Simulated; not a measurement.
# OC2H5I, a composed functional: a self-consistent calculation at fixed positions

Program: an electronic-structure code (development build), plane waves with its own PAW datasets. The system is an isolated atom, molecule or cluster in a periodic box.

## Input

Lengths are in Å, energies in eV and positions fractional. Keys for the starting density, mixing and convergence are left out.

```yaml
crystal:
  lattice:
    - [10.762977, 0.0, 0.0]
    - [0.0, 11.23981, 0.0]
    - [0.0, 0.0, 10.123939]
  atoms:
    - { symbol: O, position: [0.543504904, 0.624641122, 0.571799265] }
    - { symbol: C, position: [0.536044174, 0.541942356, 0.456177375] }
    - { symbol: C, position: [0.546874361, 0.415359072, 0.512014939] }
    - { symbol: H, position: [0.448974973, 0.639189666, 0.593120092] }
    - { symbol: H, position: [0.615136152, 0.561899351, 0.405305392] }
    - { symbol: H, position: [0.465109745, 0.546583531, 0.400579223] }
    - { symbol: H, position: [0.572123372, 0.360810334, 0.437109165] }
    - { symbol: H, position: [0.623204672, 0.420084157, 0.590259262] }
    - { symbol: I, position: [0.376795328, 0.365127986, 0.599420777] }
kpoints:
  mp_grid: { grid: [1, 1, 1], shift: [0, 0, 0] }
magnetization:
  spin_polarized: false
scf:
  occupations: { method: fixed }
hamiltonian:
  pseudopotentials: { kind: paw }
  xc:
    exchange: pbe
    correlation: pbe
    exx: [{ coeff: 0.278, omega: 0.718 }, { coeff: 0.054 }]
basis:
  ecutwfc: 420
```

## Result

- Free energy: -8664.7548 eV per cell, -962.7505 eV per atom (its zero depends on the PAW datasets)
- Valence electrons: 36
- k-points at the start of the run: 1
- Spin: not polarised

Electrons near each atom are the smooth valence density's integral over a sphere (radii in Å: O 0.95, C 1.06, H 0.66, I 1.40). The spheres may overlap, only waves up to 11 Å⁻¹ are summed, and the values aren't ionic charges.

| Atom | Electrons |
|---|---|
| O 1 | 5.83 |
| C 2 | 4.86 |
| C 3 | 4.46 |
| H 4 | 0.87 |
| H 5 | 0.98 |
| H 6 | 1.09 |
| H 7 | 0.98 |
| H 8 | 0.81 |
| I 9 | 15.16 |

Long-wave Fourier components of the smooth valence density, as its integral over the cell times exp(-iG·r), in electrons:

| h k l | d, Å | Re | Im |
|---|---|---|---|
| 0 1 0 | 11.240 | -25.8 | -8.80 |
| 1 0 0 | 10.763 | -28.8 | -6.55 |
| 0 0 1 | 10.124 | -29.8 | 10.9 |
| 1 1 0 | 7.774 | 12.5 | 8.41 |
| 1 -1 0 | 7.774 | 29.3 | -1.67 |
| 0 1 1 | 7.522 | 26.9 | -0.03 |
| 0 1 -1 | 7.522 | 16.2 | 13.2 |
| 1 0 1 | 7.374 | 29.9 | -3.40 |
| 1 0 -1 | 7.374 | 18.2 | 12.3 |
| 1 1 1 | 6.166 | -18.1 | -5.82 |
| 1 1 -1 | 6.166 | -4.20 | -5.86 |
| 1 -1 1 | 6.166 | -24.6 | 11.0 |
| 1 -1 -1 | 6.166 | -23.7 | -7.83 |
| 0 2 0 | 5.620 | 4.30 | 9.65 |

This state isn't known to be the ground state.
